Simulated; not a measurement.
# Ga2P2Se2, r2SCAN: a self-consistent calculation at fixed positions

Program: an electronic-structure code (development build), plane waves with its own PAW datasets. The cell is a known structure type with other elements put in, then strained and with its atoms displaced. It was generated, and needn't be a real material.

## Input

Lengths are in Å, energies in eV and positions fractional. Keys for the starting density, mixing and convergence are left out.

```yaml
crystal:
  lattice:
    - [-0.023227, 0.012015, 4.983998]
    - [3.430195, -0.067103, -0.016679]
    - [1.607217, 6.411558, -2.484974]
  atoms:
    - { symbol: Ga, position: [0.575489, 0.812971, 0.224072] }
    - { symbol: Ga, position: [0.410409, 0.134896, 0.784479] }
    - { symbol: P, position: [0.261501, 0.509654, 0.004979] }
    - { symbol: P, position: [0.784393, 0.57595, 0.990277] }
    - { symbol: Se, position: [0.205343, 0.750121, 0.440186] }
    - { symbol: Se, position: [0.814426, 0.27369, 0.58161] }
kpoints:
  mp_grid: { grid: [4, 5, 3], shift: [0.5, 0.5, 0.5] }
magnetization:
  spin_polarized: false
scf:
  occupations: { method: fermi_dirac, width: 0.0316 }
  lower_state_search: "off"
hamiltonian:
  pseudopotentials: { kind: paw }
  xc: r2scan
basis:
  ecutwfc: 500
```

## Result

- Free energy: -20052.9089 eV per cell, -3342.1515 eV per atom (its zero depends on the PAW datasets)
- Energy extrapolated to zero smearing: -20052.9032 eV per cell
- Valence electrons: 68
- k-points at the start of the run: 30
- Spin: not polarised

Electrons near each atom are the smooth valence density's integral over a sphere (radii in Å: Ga 1.40, P 1.39, Se 1.40). The spheres may overlap, only waves up to 11 Å⁻¹ are summed, and the values aren't ionic charges.

| Atom | Electrons |
|---|---|
| Ga 1 | 12.13 |
| Ga 2 | 12.01 |
| P 3 | 4.68 |
| P 4 | 4.49 |
| Se 5 | 14.84 |
| Se 6 | 14.87 |

Long-wave Fourier components of the smooth valence density, as its integral over the cell times exp(-iG·r), in electrons:

| h k l | d, Å | Re | Im |
|---|---|---|---|
| 0 0 1 | 6.447 | -13.8 | 1.79 |
| 1 0 0 | 4.656 | -9.43 | -1.47 |
| 1 0 -1 | 4.642 | -10.6 | -1.10 |
| 0 1 0 | 3.345 | 4.22 | 2.93 |
| 0 1 1 | 3.282 | 24.7 | 1.85 |
| 1 0 1 | 3.262 | -9.95 | 2.18 |
| 1 0 -2 | 3.248 | 0.45 | 0.14 |
| 0 0 2 | 3.224 | 0.74 | -0.90 |
| 1 -1 -1 | 2.837 | 3.58 | 3.36 |
| 1 1 0 | 2.812 | 3.14 | -5.47 |
| 0 1 -1 | 2.731 | -22.2 | -1.59 |
| 0 1 2 | 2.632 | -21.1 | 3.68 |
| 1 -1 0 | 2.630 | -19.4 | -0.06 |
| 1 1 -1 | 2.605 | -15.4 | 2.83 |

This state isn't known to be the ground state.
